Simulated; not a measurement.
# Se4CuSn2, PBE: a self-consistent calculation at fixed positions

Program: an electronic-structure code (development build), plane waves with its own PAW datasets. The cell is disordered. It was generated, and needn't be a real material.

## Input

Lengths are in Å, energies in eV and positions fractional. Keys for the starting density, mixing and convergence are left out.

```yaml
crystal:
  lattice:
    - [5.91533, -2.22909, 1.121102]
    - [0.465754, 4.561259, -0.439767]
    - [-0.012115, 0.016886, 6.906323]
  atoms:
    - { symbol: Se, position: [0.445944, 0.312911, 0.004726] }
    - { symbol: Se, position: [0.725698, 0.903695, 0.889583] }
    - { symbol: Se, position: [0.185246, 0.039139, 0.700591] }
    - { symbol: Se, position: [0.829037, 0.675494, 0.504568] }
    - { symbol: Cu, position: [0.663565, 0.10091, 0.304091] }
    - { symbol: Sn, position: [0.0711, 0.732655, 0.087228] }
    - { symbol: Sn, position: [0.288658, 0.53018, 0.418102] }
kpoints:
  mp_grid: { grid: [3, 4, 3], shift: [0.0, 0.5, 0.5] }
magnetization:
  spin_polarized: false
scf:
  occupations: { method: fermi_dirac }
  lower_state_search: "off"
hamiltonian:
  pseudopotentials: { kind: paw }
  xc: pbe
basis:
  ecutwfc: 420
```

## Result

- Free energy: -40548.1818 eV per cell, -5792.5974 eV per atom (its zero depends on the PAW datasets)
- Energy extrapolated to zero smearing: -40548.1123 eV per cell
- Valence electrons: 111
- k-points at the start of the run: 18
- Spin: not polarised

Electrons near each atom are the smooth valence density's integral over a sphere (radii in Å: Se 1.40, Cu 1.40, Sn 1.40). The spheres may overlap, only waves up to 11 Å⁻¹ are summed, and the values aren't ionic charges.

| Atom | Electrons |
|---|---|
| Se 1 | 14.70 |
| Se 2 | 14.71 |
| Se 3 | 14.77 |
| Se 4 | 14.74 |
| Cu 5 | 17.98 |
| Sn 6 | 11.98 |
| Sn 7 | 11.99 |

Long-wave Fourier components of the smooth valence density, as its integral over the cell times exp(-iG·r), in electrons:

| h k l | d, Å | Re | Im |
|---|---|---|---|
| 0 0 1 | 6.795 | 0.61 | -5.93 |
| 1 0 0 | 6.113 | -4.46 | 7.31 |
| 1 0 1 | 4.937 | -0.04 | 6.83 |
| 0 1 0 | 4.433 | 14.5 | 6.40 |
| 1 0 -1 | 4.233 | -17.3 | -10.6 |
| 1 -1 0 | 4.126 | 9.34 | -10.9 |
| 0 1 -1 | 3.800 | 13.2 | -17.3 |
| 1 -1 1 | 3.788 | 11.7 | 21.9 |
| 0 1 1 | 3.631 | 2.54 | 4.39 |
| 0 0 2 | 3.397 | 12.7 | 12.6 |
| 1 -1 -1 | 3.313 | -4.74 | -29.3 |
| 1 1 0 | 3.218 | -8.86 | 39.4 |
| 1 0 2 | 3.184 | -21.5 | -16.5 |
| 2 0 0 | 3.057 | -24.4 | -10.7 |

This state isn't known to be the ground state.
